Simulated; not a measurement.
# Mg3Si2O8, PBE: a self-consistent calculation at fixed positions

Program: an electronic-structure code (development build), plane waves with its own PAW datasets. The cell is a crystal's, with a point defect. It was generated, and needn't be a real material.

## Input

Lengths are in Å, energies in eV and positions fractional. Keys for the starting density, mixing and convergence are left out.

```yaml
crystal:
  lattice:
    - [2.640185, 4.595504, -0.006053]
    - [-2.645003, 4.598286, 0.012026]
    - [-0.024829, 0.004736, 7.290542]
  atoms:
    - { symbol: Mg, position: [0.381617, 0.654874, 0.457606] }
    - { symbol: Mg, position: [0.020921, 0.275632, 0.432112] }
    - { symbol: Mg, position: [0.676401, 0.991377, 0.462562] }
    - { symbol: Si, position: [0.341909, 0.272084, 0.076443] }
    - { symbol: Si, position: [0.662639, 0.666629, 0.062364] }
    - { symbol: O, position: [0.318008, 0.337153, 0.321679] }
    - { symbol: O, position: [0.67251, 0.661091, 0.296011] }
    - { symbol: O, position: [0.501858, 0.476202, 0.974868] }
    - { symbol: O, position: [0.002987, 0.48427, 0.987497] }
    - { symbol: O, position: [0.510341, 0.999872, 0.985727] }
    - { symbol: O, position: [0.672952, 0.335035, 0.586983] }
    - { symbol: O, position: [0.055234, 0.628733, 0.599267] }
    - { symbol: O, position: [0.346047, 0.012701, 0.570296] }
kpoints:
  mp_grid: { grid: [4, 4, 3], shift: [0.0, 0.0, 0.0] }
magnetization:
  spin_polarized: false
scf:
  occupations: { method: tetrahedron }
  lower_state_search: "off"
hamiltonian:
  pseudopotentials: { kind: paw }
  xc: pbe
basis:
  ecutwfc: 420
```

## Result

- Free energy: -11585.8267 eV per cell, -891.2174 eV per atom (its zero depends on the PAW datasets)
- Valence electrons: 86
- k-points at the start of the run: 26
- Spin: not polarised

Electrons near each atom are the smooth valence density's integral over a sphere (radii in Å: Mg 1.40, Si 1.40, O 0.95). The spheres may overlap, only waves up to 11 Å⁻¹ are summed, and the values aren't ionic charges.

| Atom | Electrons |
|---|---|
| Mg 1 | 10.05 |
| Mg 2 | 9.86 |
| Mg 3 | 9.73 |
| Si 4 | 6.73 |
| Si 5 | 6.37 |
| O 6 | 5.76 |
| O 7 | 5.83 |
| O 8 | 5.75 |
| O 9 | 5.88 |
| O 10 | 6.10 |
| O 11 | 5.56 |
| O 12 | 5.39 |
| O 13 | 5.63 |

Long-wave Fourier components of the smooth valence density, as its integral over the cell times exp(-iG·r), in electrons:

| h k l | d, Å | Re | Im |
|---|---|---|---|
| 0 0 1 | 7.290 | -22.4 | -10.5 |
| 1 1 0 | 4.597 | -12.3 | -2.18 |
| 0 1 0 | 4.584 | -11.3 | -3.75 |
| 1 0 0 | 4.580 | -14.5 | -0.60 |
| 0 1 1 | 3.892 | -6.63 | 4.38 |
| 1 1 1 | 3.891 | -9.60 | 7.73 |
| 1 0 -1 | 3.887 | -2.48 | -2.03 |
| 1 1 -1 | 3.886 | -2.70 | -4.26 |
| 0 1 -1 | 3.869 | -5.00 | -2.72 |
| 1 0 1 | 3.869 | -1.79 | 5.41 |
| 0 0 2 | 3.645 | 34.7 | 7.83 |
| 0 1 2 | 2.862 | 4.53 | -4.17 |
| 1 0 -2 | 2.860 | -6.02 | 1.74 |
| 1 1 2 | 2.858 | 2.62 | -2.32 |

This state isn't known to be the ground state.
